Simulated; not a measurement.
# ReIr6SeSr2, r2SCAN: a self-consistent calculation at fixed positions

Program: an electronic-structure code (development build), plane waves with its own PAW datasets. The cell is a known structure type with other elements put in, at an estimated volume. It was generated, and needn't be a real material.

## Input

Lengths are in Å, energies in eV and positions fractional. Keys for the starting density, mixing and convergence are left out.

```yaml
crystal:
  lattice:
    - [0.0, 4.441827, 4.441827]
    - [4.441827, 0.0, 4.441827]
    - [4.441827, 4.441827, 0.0]
  atoms:
    - { symbol: Re, position: [0.0, 0.0, 0.0] }
    - { symbol: Ir, position: [0.75, 0.25, 0.25] }
    - { symbol: Ir, position: [0.25, 0.75, 0.25] }
    - { symbol: Ir, position: [0.25, 0.75, 0.75] }
    - { symbol: Ir, position: [0.75, 0.25, 0.75] }
    - { symbol: Ir, position: [0.25, 0.25, 0.75] }
    - { symbol: Ir, position: [0.75, 0.75, 0.25] }
    - { symbol: Se, position: [0.5, 0.5, 0.5] }
    - { symbol: Sr, position: [0.25, 0.25, 0.25] }
    - { symbol: Sr, position: [0.75, 0.75, 0.75] }
kpoints:
  mp_grid: { grid: [4, 4, 4], shift: [0.0, 0.0, 0.0] }
magnetization:
  spin_polarized: false
scf:
  occupations: { method: fermi_dirac }
  lower_state_search: "off"
hamiltonian:
  pseudopotentials: { kind: paw }
  xc: r2scan
basis:
  ecutwfc: 500
```

## Result

- Free energy: -95151.7211 eV per cell, -9515.1721 eV per atom (its zero depends on the PAW datasets)
- Energy extrapolated to zero smearing: -95151.6226 eV per cell
- Valence electrons: 153
- k-points at the start of the run: 8
- Spin: not polarised

Electrons near each atom are the smooth valence density's integral over a sphere (radii in Å: Re 1.40, Ir 1.40, Se 1.40, Sr 1.40). The spheres may overlap, only waves up to 11 Å⁻¹ are summed, and the values aren't ionic charges.

| Atom | Electrons |
|---|---|
| Re 1 | 15.72 |
| Ir 2 | 16.44 |
| Ir 3 | 16.44 |
| Ir 4 | 16.44 |
| Ir 5 | 16.44 |
| Ir 6 | 16.44 |
| Ir 7 | 16.44 |
| Se 8 | 17.11 |
| Sr 9 | 8.19 |
| Sr 10 | 8.19 |

Long-wave Fourier components of the smooth valence density, as its integral over the cell times exp(-iG·r), in electrons:

| h k l | d, Å | Re | Im |
|---|---|---|---|
| 0 0 1 | 5.129 | -1.66 | 0.00 |
| 0 1 0 | 5.129 | -1.66 | 0.00 |
| 1 0 0 | 5.129 | -1.66 | 0.00 |
| 1 1 1 | 5.129 | -1.66 | 0.00 |
| 0 1 1 | 4.442 | 37.1 | 0.00 |
| 1 0 1 | 4.442 | 37.1 | 0.00 |
| 1 1 0 | 4.442 | 37.1 | 0.00 |
| 0 1 -1 | 3.141 | 8.52 | 0.00 |
| 1 0 -1 | 3.141 | 8.52 | 0.00 |
| 1 1 2 | 3.141 | 8.52 | 0.00 |
| 1 2 1 | 3.141 | 8.52 | 0.00 |
| 1 -1 0 | 3.141 | 8.52 | 0.00 |
| 2 1 1 | 3.141 | 8.52 | 0.00 |
| 0 1 2 | 2.679 | -2.78 | 0.00 |

This state isn't known to be the ground state.
